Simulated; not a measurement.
# CdF, ωPBEh: a self-consistent calculation at fixed positions

Program: an electronic-structure code (development build), plane waves with its own PAW datasets. The cell is a known structure type with other elements put in, then strained and with its atoms displaced. It was generated, and needn't be a real material.

## Input

Lengths are in Å, energies in eV and positions fractional. Keys for the starting density, mixing and convergence are left out.

```yaml
crystal:
  lattice:
    - [0.017599, 2.389509, 2.408731]
    - [2.387568, -0.000774, 2.427104]
    - [2.38477, 2.405083, 0.002024]
  atoms:
    - { symbol: Cd, position: [0.97894, 0.014917, 0.018112] }
    - { symbol: F, position: [0.558471, 0.483051, 0.487374] }
kpoints:
  mp_grid: { grid: [4, 4, 4], shift: [0, 0, 0] }
magnetization:
  spin_polarized: false
scf:
  occupations: { method: fermi_dirac, width: 0.0543 }
hamiltonian:
  pseudopotentials: { kind: paw }
  xc: wpbeh
basis:
  ecutwfc: 420
```

## Result

The hybrid ran on the mesh above. Its free energy and density were then corrected to a 7×6×6 mesh, by adding the change that a PBE run showed between the two meshes.

- Free energy: -9063.0794 eV per cell, -4531.5397 eV per atom (its zero depends on the PAW datasets)
- Valence electrons: 27
- k-points at the start of the run: 36
- Spin: not polarised

Electrons near each atom are the smooth valence density's integral over a sphere (radii in Å: Cd 1.40, F 0.96). The spheres may overlap, only waves up to 11 Å⁻¹ are summed, and the values aren't ionic charges.

| Atom | Electrons |
|---|---|
| Cd 1 | 18.66 |
| F 2 | 6.75 |

Long-wave Fourier components of the smooth valence density, as its integral over the cell times exp(-iG·r), in electrons:

| h k l | d, Å | Re | Im |
|---|---|---|---|
| 0 1 0 | 2.776 | 7.48 | -1.74 |
| 1 1 1 | 2.775 | 7.55 | -0.01 |
| 0 0 1 | 2.772 | 7.43 | -1.86 |
| 1 0 0 | 2.748 | 7.68 | 3.53 |
| 1 1 0 | 2.417 | 16.0 | -0.79 |
| 1 0 1 | 2.398 | 15.8 | -1.13 |
| 0 1 1 | 2.377 | 15.6 | -1.44 |
| 0 1 -1 | 1.708 | 10.7 | 0.24 |
| 1 2 1 | 1.702 | 10.6 | -1.49 |
| 2 1 1 | 1.696 | 10.1 | -1.27 |
| 1 1 2 | 1.693 | 10.5 | -1.71 |
| 1 0 -1 | 1.688 | 10.0 | 0.39 |
| 1 -1 0 | 1.683 | 9.96 | 0.17 |
| 1 2 0 | 1.459 | 3.08 | 0.08 |

This state isn't known to be the ground state.
